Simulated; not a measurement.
# AlP, PBE: a self-consistent calculation at fixed positions

Program: an electronic-structure code (development build), plane waves with its own PAW datasets. The cell matches entry 9008831 of the Crystallography Open Database, at 1.004 times its volume per atom.

## Input

Lengths are in Å, energies in eV and positions fractional. Keys for the starting density, mixing and convergence are left out.

```yaml
crystal:
  lattice:
    - [0.0, 2.729576, 2.729576]
    - [2.729576, 0.0, 2.729576]
    - [2.729576, 2.729576, 0.0]
  atoms:
    - { symbol: Al, position: [0.0, 0.0, 0.0] }
    - { symbol: P, position: [0.25, 0.25, 0.25] }
kpoints:
  mp_grid: { grid: [6, 6, 6], shift: [0.0, 0.0, 0.0] }
magnetization:
  spin_polarized: false
scf:
  occupations: { method: fermi_dirac }
  lower_state_search: "off"
hamiltonian:
  pseudopotentials: { kind: paw }
  xc: pbe
basis:
  ecutwfc: 420
```

## Result

- Free energy: -1294.4279 eV per cell, -647.2140 eV per atom (its zero depends on the PAW datasets)
- Energy extrapolated to zero smearing: -1294.4279 eV per cell
- Valence electrons: 8
- k-points at the start of the run: 16
- Spin: not polarised

Electrons near each atom are the smooth valence density's integral over a sphere (radii in Å: Al 1.40, P 1.39). The spheres may overlap, only waves up to 11 Å⁻¹ are summed, and the values aren't ionic charges.

| Atom | Electrons |
|---|---|
| Al 1 | 2.33 |
| P 2 | 4.78 |

Long-wave Fourier components of the smooth valence density, as its integral over the cell times exp(-iG·r), in electrons:

| h k l | d, Å | Re | Im |
|---|---|---|---|
| 0 1 0 | 3.152 | 0.59 | -2.08 |
| 1 0 0 | 3.152 | 0.59 | -2.08 |
| 0 0 1 | 3.152 | 0.59 | -2.08 |
| 1 1 1 | 3.152 | 0.59 | 2.08 |
| 0 1 1 | 2.730 | -1.14 | 0.00 |
| 1 0 1 | 2.730 | -1.14 | 0.00 |
| 1 1 0 | 2.730 | -1.14 | 0.00 |
| 0 1 -1 | 1.930 | 0.08 | 0.00 |
| 1 0 -1 | 1.930 | 0.08 | 0.00 |
| 1 -1 0 | 1.930 | 0.08 | 0.00 |
| 1 1 2 | 1.930 | 0.08 | 0.00 |
| 1 2 1 | 1.930 | 0.08 | 0.00 |
| 2 1 1 | 1.930 | 0.08 | 0.00 |
| 1 -1 1 | 1.646 | -0.20 | 0.17 |

This state isn't known to be the ground state.
